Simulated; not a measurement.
# B, r2SCAN: a self-consistent calculation at fixed positions

Program: an electronic-structure code (development build), plane waves with its own PAW datasets. The system is an isolated atom, molecule or cluster in a periodic box.

## Input

Lengths are in Å, energies in eV and positions fractional. Keys for the starting density, mixing and convergence are left out.

```yaml
crystal:
  lattice:
    - [8.519665, 0.0, 0.0]
    - [0.0, 10.362778, 0.0]
    - [0.0, 0.0, 11.166786]
  atoms:
    - { symbol: B, position: [0.034156, 0.062249, 0.551653] }
kpoints:
  mp_grid: { grid: [1, 1, 1], shift: [0.0, 0.0, 0.0] }
magnetization:
  spin_polarized: false
scf:
  occupations: { method: fermi_dirac }
  lower_state_search: "off"
hamiltonian:
  pseudopotentials: { kind: paw }
  xc: r2scan
basis:
  ecutwfc: 500
```

## Result

- Free energy: -149.7964 eV per cell, -149.7964 eV per atom (its zero depends on the PAW datasets)
- Energy extrapolated to zero smearing: -149.6613 eV per cell
- Valence electrons: 3
- k-points at the start of the run: 1
- Spin: not polarised

Electrons near each atom are the smooth valence density's integral over a sphere (radii in Å: B 1.15). The spheres may overlap, only waves up to 11 Å⁻¹ are summed, and the values aren't ionic charges.

| Atom | Electrons |
|---|---|
| B 1 | 1.86 |

Long-wave Fourier components of the smooth valence density, as its integral over the cell times exp(-iG·r), in electrons:

| h k l | d, Å | Re | Im |
|---|---|---|---|
| 0 0 1 | 11.167 | -2.63 | 0.89 |
| 0 1 0 | 10.363 | 2.53 | -1.04 |
| 1 0 0 | 8.520 | 2.57 | -0.56 |
| 0 1 1 | 7.596 | -1.92 | 1.67 |
| 0 1 -1 | 7.596 | -2.53 | 0.17 |
| 1 0 1 | 6.773 | -2.09 | 1.25 |
| 1 0 -1 | 6.773 | -2.43 | -0.27 |
| 1 1 0 | 6.581 | 1.98 | -1.37 |
| 1 -1 0 | 6.581 | 2.37 | 0.42 |
| 1 1 1 | 5.670 | -1.34 | 1.80 |
| 1 1 -1 | 5.670 | -2.15 | 0.62 |
| 1 -1 1 | 5.670 | -2.22 | 0.33 |
| 1 -1 -1 | 5.670 | -1.97 | -1.08 |
| 0 0 2 | 5.583 | 1.76 | -1.34 |

This state isn't known to be the ground state.
